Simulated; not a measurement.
# PGa, r2SCAN: a self-consistent calculation at fixed positions

Program: an electronic-structure code (development build), plane waves with its own PAW datasets. The cell is a known structure type with other elements put in, at an estimated volume. It was generated, and needn't be a real material.

## Input

Lengths are in Å, energies in eV and positions fractional. Keys for the starting density, mixing and convergence are left out.

```yaml
crystal:
  lattice:
    - [0.0, 2.629764, 2.629764]
    - [2.629764, 0.0, 2.629764]
    - [2.629764, 2.629764, 0.0]
  atoms:
    - { symbol: P, position: [0.25, 0.25, 0.25] }
    - { symbol: Ga, position: [0.0, 0.0, 0.0] }
kpoints:
  mp_grid: { grid: [6, 6, 6], shift: [0.0, 0.0, 0.0] }
magnetization:
  spin_polarized: false
scf:
  occupations: { method: fermi_dirac }
  lower_state_search: "off"
hamiltonian:
  pseudopotentials: { kind: paw }
  xc: r2scan
basis:
  ecutwfc: 500
```

## Result

- Free energy: -4550.3301 eV per cell, -2275.1650 eV per atom (its zero depends on the PAW datasets)
- Energy extrapolated to zero smearing: -4550.3301 eV per cell
- Valence electrons: 18
- k-points at the start of the run: 16
- Spin: not polarised

Electrons near each atom are the smooth valence density's integral over a sphere (radii in Å: P 1.39, Ga 1.40). The spheres may overlap, only waves up to 11 Å⁻¹ are summed, and the values aren't ionic charges.

| Atom | Electrons |
|---|---|
| P 1 | 4.87 |
| Ga 2 | 12.68 |

Long-wave Fourier components of the smooth valence density, as its integral over the cell times exp(-iG·r), in electrons:

| h k l | d, Å | Re | Im |
|---|---|---|---|
| 0 0 1 | 3.037 | 9.16 | -1.90 |
| 0 1 0 | 3.037 | 9.16 | -1.90 |
| 1 0 0 | 3.037 | 9.16 | -1.90 |
| 1 1 1 | 3.037 | 9.16 | 1.90 |
| 0 1 1 | 2.630 | 7.12 | 0.00 |
| 1 0 1 | 2.630 | 7.12 | 0.00 |
| 1 1 0 | 2.630 | 7.12 | 0.00 |
| 1 2 1 | 1.859 | 6.66 | 0.00 |
| 2 1 1 | 1.859 | 6.66 | 0.00 |
| 0 1 -1 | 1.859 | 6.66 | 0.00 |
| 1 0 -1 | 1.859 | 6.66 | 0.00 |
| 1 1 2 | 1.859 | 6.66 | 0.00 |
| 1 -1 0 | 1.859 | 6.66 | 0.00 |
| 0 1 2 | 1.586 | 5.61 | -0.20 |

This state isn't known to be the ground state.
